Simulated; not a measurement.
# Bi2Si4ISm, revPBE: a self-consistent calculation at fixed positions

Program: an electronic-structure code (development build), plane waves with its own PAW datasets. The cell is a known structure type with other elements put in, at an estimated volume. It was generated, and needn't be a real material.

## Input

Lengths are in Å, energies in eV and positions fractional. Keys for the starting density, mixing and convergence are left out.

```yaml
crystal:
  lattice:
    - [4.208601, 0.0, 0.0]
    - [0.0, 4.208601, 0.0]
    - [0.0, 0.0, 10.254612]
  atoms:
    - { symbol: Bi, position: [0.5, 0.5, 0.7386] }
    - { symbol: Bi, position: [0.5, 0.5, 0.2614] }
    - { symbol: Si, position: [0.5, 0.0, 0.855] }
    - { symbol: Si, position: [0.0, 0.5, 0.855] }
    - { symbol: Si, position: [0.5, 0.0, 0.145] }
    - { symbol: Si, position: [0.0, 0.5, 0.145] }
    - { symbol: I, position: [0.0, 0.0, 0.5] }
    - { symbol: Sm, position: [0.0, 0.0, 0.0] }
kpoints:
  mp_grid: { grid: [4, 4, 2], shift: [0.5, 0.5, 0.0] }
magnetization:
  spin_polarized: false
scf:
  occupations: { method: cold, width: 0.1148 }
  lower_state_search: "off"
hamiltonian:
  pseudopotentials: { kind: paw }
  xc: revpbe
total_charge: 1
basis:
  ecutwfc: 420
```

## Result

- Free energy: -43134.7971 eV per cell, -5391.8496 eV per atom (its zero depends on the PAW datasets)
- Energy extrapolated to zero smearing: -43134.7805 eV per cell
- Valence electrons: 78
- k-points at the start of the run: 6
- Spin: not polarised

Electrons near each atom are the smooth valence density's integral over a sphere (radii in Å: Bi 1.40, Si 1.40, I 1.40, Sm 1.40). The spheres may overlap, only waves up to 11 Å⁻¹ are summed, and the values aren't ionic charges.

| Atom | Electrons |
|---|---|
| Bi 1 | 13.15 |
| Bi 2 | 13.15 |
| Si 3 | 3.71 |
| Si 4 | 3.71 |
| Si 5 | 3.71 |
| Si 6 | 3.71 |
| I 7 | 14.94 |
| Sm 8 | 14.45 |

Long-wave Fourier components of the smooth valence density, as its integral over the cell times exp(-iG·r), in electrons:

| h k l | d, Å | Re | Im |
|---|---|---|---|
| 0 0 1 | 10.255 | 5.61 | 0.00 |
| 0 0 2 | 5.127 | 1.16 | 0.00 |
| 0 1 0 | 4.209 | 3.44 | 0.00 |
| 1 0 0 | 4.209 | 3.44 | 0.00 |
| 0 0 3 | 3.418 | -3.11 | 0.00 |
| 0 1 2 | 3.253 | 37.0 | 0.00 |
| 0 1 -2 | 3.253 | 37.0 | 0.00 |
| 1 0 2 | 3.253 | 37.0 | 0.00 |
| 1 0 -2 | 3.253 | 37.0 | 0.00 |
| 1 1 0 | 2.976 | 29.9 | 0.00 |
| 1 -1 0 | 2.976 | 29.9 | 0.00 |
| 1 1 1 | 2.858 | -4.76 | 0.00 |
| 1 1 -1 | 2.858 | -4.76 | 0.00 |
| 1 -1 1 | 2.858 | -4.76 | 0.00 |

This state isn't known to be the ground state.
